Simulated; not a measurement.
# Ce4B8Rh4, a composed functional: a self-consistent calculation at fixed positions

Program: an electronic-structure code (development build), plane waves with its own PAW datasets. The cell is a known structure type with other elements put in, at an estimated volume. It was generated, and needn't be a real material.

## Input

Lengths are in Å, energies in eV and positions fractional. Keys for the starting density, mixing and convergence are left out.

```yaml
crystal:
  lattice:
    - [6.128305, 0.0, 0.0]
    - [0.0, 3.920284, 0.0]
    - [0.0, 0.0, 9.269402]
  atoms:
    - { symbol: Ce, position: [0.2385, 0.25, 0.3181] }
    - { symbol: Ce, position: [0.2615, 0.75, 0.8181] }
    - { symbol: Ce, position: [0.7385, 0.25, 0.1819] }
    - { symbol: Ce, position: [0.7615, 0.75, 0.6819] }
    - { symbol: B, position: [0.2318, 0.25, 0.0282] }
    - { symbol: B, position: [0.2682, 0.75, 0.5282] }
    - { symbol: B, position: [0.7318, 0.25, 0.4718] }
    - { symbol: B, position: [0.7682, 0.75, 0.9718] }
    - { symbol: Rh, position: [0.5832, 0.25, 0.9008] }
    - { symbol: Rh, position: [0.9168, 0.75, 0.4008] }
    - { symbol: Rh, position: [0.0832, 0.25, 0.5992] }
    - { symbol: Rh, position: [0.4168, 0.75, 0.0992] }
    - { symbol: B, position: [0.9573, 0.25, 0.8413] }
    - { symbol: B, position: [0.5427, 0.75, 0.3413] }
    - { symbol: B, position: [0.4573, 0.25, 0.6587] }
    - { symbol: B, position: [0.0427, 0.75, 0.1587] }
kpoints:
  mp_grid: { grid: [3, 5, 2], shift: [0.5, 0.0, 0.5] }
magnetization:
  spin_polarized: false
scf:
  occupations: { method: fermi_dirac }
  lower_state_search: "off"
hamiltonian:
  pseudopotentials: { kind: paw }
  xc: { exchange: { slater: 0.83, pbe: 0.17 }, correlation: lyp }
basis:
  ecutwfc: 420
```

## Result

- Free energy: -51667.5046 eV per cell, -3229.2190 eV per atom (its zero depends on the PAW datasets)
- Energy extrapolated to zero smearing: -51667.2913 eV per cell
- Valence electrons: 140
- k-points at the start of the run: 6
- Spin: not polarised

Electrons near each atom are the smooth valence density's integral over a sphere (radii in Å: Ce 1.40, B 1.15, Rh 1.40). The spheres may overlap, only waves up to 11 Å⁻¹ are summed, and the values aren't ionic charges.

| Atom | Electrons |
|---|---|
| Ce 1 | 9.59 |
| Ce 2 | 9.59 |
| Ce 3 | 9.59 |
| Ce 4 | 9.59 |
| B 5 | 2.49 |
| B 6 | 2.49 |
| B 7 | 2.49 |
| B 8 | 2.49 |
| Rh 9 | 16.53 |
| Rh 10 | 16.53 |
| Rh 11 | 16.53 |
| Rh 12 | 16.53 |
| B 13 | 2.52 |
| B 14 | 2.52 |
| B 15 | 2.52 |
| B 16 | 2.52 |

Long-wave Fourier components of the smooth valence density, as its integral over the cell times exp(-iG·r), in electrons:

| h k l | d, Å | Re | Im |
|---|---|---|---|
| 1 0 1 | 5.112 | -35.5 | 0.00 |
| 1 0 -1 | 5.112 | -35.5 | 0.00 |
| 0 0 2 | 4.635 | 1.52 | 0.00 |
| 1 0 2 | 3.697 | -8.80 | 0.00 |
| 1 0 -2 | 3.697 | 8.80 | 0.00 |
| 0 1 1 | 3.611 | 11.3 | 0.00 |
| 0 1 -1 | 3.611 | -11.3 | 0.00 |
| 1 1 1 | 3.111 | 21.1 | 0.00 |
| 1 1 -1 | 3.111 | 21.1 | 0.00 |
| 1 -1 1 | 3.111 | -21.1 | 0.00 |
| 1 -1 -1 | 3.111 | -21.1 | 0.00 |
| 2 0 0 | 3.064 | 2.46 | 0.00 |
| 2 0 1 | 2.909 | 16.5 | 0.00 |
| 2 0 -1 | 2.909 | -16.5 | 0.00 |

This state isn't known to be the ground state.
